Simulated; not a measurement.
# Pb2Ni4O8, PBE +U: a self-consistent calculation at fixed positions

Program: an electronic-structure code (development build), plane waves with its own PAW datasets. The cell is a known structure type with other elements put in, at an estimated volume, with no exact symmetry. It was generated, and needn't be a real material.

## Input

Lengths are in Å, energies in eV and positions fractional. Keys for the starting density, mixing and convergence are left out.

```yaml
crystal:
  lattice:
    - [2.74122183, 0.0, 4.30880591]
    - [0.0, 8.20119062, 0.0]
    - [-2.36682572, 0.0, 4.30880591]
  atoms:
    - { symbol: Pb, position: [0.9401, 0.75, 0.0297] }
    - { symbol: Pb, position: [0.0598, 0.25, 0.9698] }
    - { symbol: Ni, position: [0.6547, 0.9454, 0.6402], spin: 2.0 }
    - { symbol: Ni, position: [0.3417, 0.0537, 0.2965], spin: 2.0 }
    - { symbol: Ni, position: [0.3425, 0.4456, 0.2966], spin: 2.0 }
    - { symbol: Ni, position: [0.656, 0.5538, 0.6385], spin: 2.0 }
    - { symbol: O, position: [0.6183, 0.9432, 0.0032] }
    - { symbol: O, position: [0.6196, 0.5554, 0.0022] }
    - { symbol: O, position: [0.9988, 0.0001, 0.3593] }
    - { symbol: O, position: [0.9995, 0.4988, 0.3591] }
    - { symbol: O, position: [0.3812, 0.0561, 0.6219] }
    - { symbol: O, position: [0.3892, 0.4425, 0.6146] }
    - { symbol: O, position: [0.3705, 0.2505, 0.1625] }
    - { symbol: O, position: [0.631, 0.7502, 0.5313] }
kpoints:
  mp_grid: { grid: [4, 3, 4], shift: [0.5, 0.5, 0.0] }
magnetization:
  spin_polarized: true
scf:
  occupations: { method: fermi_dirac, width: 0.0232 }
hamiltonian:
  pseudopotentials: { kind: paw }
  xc: pbe
  hubbard:
    projectors: all-electron-ortho-atomic
    sites: [{ species: Ni, l: d, u_eff: 5.23 }]
basis:
  ecutwfc: 420
```

## Result

- Free energy: -51688.3036 eV per cell, -3692.0217 eV per atom (its zero depends on the PAW datasets)
- Energy extrapolated to zero smearing: -51688.3036 eV per cell
- Valence electrons: 148
- k-points at the start of the run: 24
- Spin: collinear
- Total spin moment of the cell: about 0.0 μB

Electrons near each atom are the smooth valence density's integral over a sphere (radii in Å: Pb 1.40, Ni 1.38, O 0.95). The spheres may overlap, only waves up to 11 Å⁻¹ are summed, and the values aren't ionic charges. The spin moments are the program's own, from other spheres that don't overlap.

| Atom | Electrons | Spin moment, μB |
|---|---|---|
| Pb 1 | 11.97 | 0.00 |
| Pb 2 | 11.96 | 0.00 |
| Ni 3 | 20.00 | 1.59 |
| Ni 4 | 19.95 | -1.59 |
| Ni 5 | 20.04 | 1.58 |
| Ni 6 | 20.03 | -1.59 |
| O 7 | 5.85 | 0.01 |
| O 8 | 5.85 | -0.01 |
| O 9 | 5.84 | -0.01 |
| O 10 | 5.85 | 0.00 |
| O 11 | 5.86 | 0.00 |
| O 12 | 5.88 | 0.00 |
| O 13 | 5.86 | 0.00 |
| O 14 | 5.87 | 0.00 |

Long-wave Fourier components of the smooth valence density, as its integral over the cell times exp(-iG·r), in electrons:

| h k l | d, Å | Re | Im |
|---|---|---|---|
| 0 1 0 | 8.201 | -0.02 | -0.07 |
| 1 0 0 | 4.477 | -27.8 | 0.03 |
| 0 0 1 | 4.310 | -15.2 | -10.4 |
| 1 0 1 | 4.309 | -14.7 | -10.4 |
| 0 2 0 | 4.101 | 43.3 | 0.48 |
| 1 1 0 | 3.930 | -35.3 | -0.40 |
| 1 -1 0 | 3.930 | 35.5 | -0.28 |
| 0 1 1 | 3.815 | -16.2 | -4.73 |
| 0 1 -1 | 3.815 | 16.7 | -5.16 |
| 1 1 1 | 3.814 | 16.4 | 5.14 |
| 1 -1 1 | 3.814 | -16.5 | -5.17 |
| 1 2 0 | 3.024 | -32.0 | -0.39 |
| 1 -2 0 | 3.024 | -31.9 | 0.34 |
| 0 2 1 | 2.971 | -35.5 | -3.62 |

This state isn't known to be the ground state.
